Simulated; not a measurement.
# Sn8Ta4, PBE: a self-consistent calculation at fixed positions

Program: an electronic-structure code (development build), plane waves with its own PAW datasets. The cell is a known structure type with other elements put in, then strained and with its atoms displaced. It was generated, and needn't be a real material.

## Input

Lengths are in Å, energies in eV and positions fractional. Keys for the starting density, mixing and convergence are left out.

```yaml
crystal:
  lattice:
    - [-0.164379, 5.578042, 0.032522]
    - [0.248304, -2.73377, 9.932611]
    - [4.699238, 2.644773, 0.102064]
  atoms:
    - { symbol: Sn, position: [0.853142, 0.997238, 0.276781] }
    - { symbol: Sn, position: [0.120178, 0.017373, 0.669101] }
    - { symbol: Sn, position: [0.437686, 0.521707, 0.13052] }
    - { symbol: Sn, position: [0.107466, 0.509635, 0.845111] }
    - { symbol: Ta, position: [0.096394, 0.266112, 0.029408] }
    - { symbol: Ta, position: [0.924791, 0.742428, 0.996653] }
    - { symbol: Ta, position: [0.210897, 0.250565, 0.469842] }
    - { symbol: Ta, position: [0.379187, 0.756276, 0.521719] }
    - { symbol: Sn, position: [0.38366, 0.827067, 0.025427] }
    - { symbol: Sn, position: [0.671946, 0.156899, 0.958156] }
    - { symbol: Sn, position: [0.814942, 0.66322, 0.473392] }
    - { symbol: Sn, position: [0.642378, 0.339908, 0.551453] }
kpoints:
  mp_grid: { grid: [4, 2, 4], shift: [0.0, 0.0, 0.5] }
magnetization:
  spin_polarized: false
scf:
  occupations: { method: fermi_dirac }
  lower_state_search: "off"
hamiltonian:
  pseudopotentials: { kind: paw }
  xc: pbe
basis:
  ecutwfc: 420
```

## Result

- Free energy: -87917.6187 eV per cell, -7326.4682 eV per atom (its zero depends on the PAW datasets)
- Energy extrapolated to zero smearing: -87917.5138 eV per cell
- Valence electrons: 164
- k-points at the start of the run: 16
- Spin: not polarised

Electrons near each atom are the smooth valence density's integral over a sphere (radii in Å: Sn 1.40, Ta 1.40). The spheres may overlap, only waves up to 11 Å⁻¹ are summed, and the values aren't ionic charges.

| Atom | Electrons |
|---|---|
| Sn 1 | 12.34 |
| Sn 2 | 12.42 |
| Sn 3 | 12.32 |
| Sn 4 | 12.42 |
| Ta 5 | 11.41 |
| Ta 6 | 11.54 |
| Ta 7 | 11.39 |
| Ta 8 | 11.35 |
| Sn 9 | 12.48 |
| Sn 10 | 12.45 |
| Sn 11 | 12.47 |
| Sn 12 | 12.41 |

Long-wave Fourier components of the smooth valence density, as its integral over the cell times exp(-iG·r), in electrons:

| h k l | d, Å | Re | Im |
|---|---|---|---|
| 0 1 0 | 9.944 | -1.79 | 2.25 |
| 0 2 0 | 4.972 | -16.3 | -5.38 |
| 1 -1 0 | 4.803 | 8.78 | 8.21 |
| 1 0 0 | 4.788 | 9.19 | -6.11 |
| 0 0 1 | 4.773 | 6.78 | 0.50 |
| 1 0 1 | 4.594 | 14.1 | 3.61 |
| 1 -1 1 | 4.537 | -4.79 | 2.67 |
| 0 1 1 | 4.363 | 4.49 | 0.03 |
| 0 1 -1 | 4.245 | -5.22 | 4.44 |
| 1 -2 0 | 3.975 | -4.71 | 10.0 |
| 1 1 0 | 3.949 | 9.20 | 0.91 |
| 1 1 1 | 3.881 | 4.04 | 11.9 |
| 1 -2 1 | 3.779 | -15.4 | 0.36 |
| 0 2 1 | 3.505 | 5.43 | -1.00 |

This state isn't known to be the ground state.
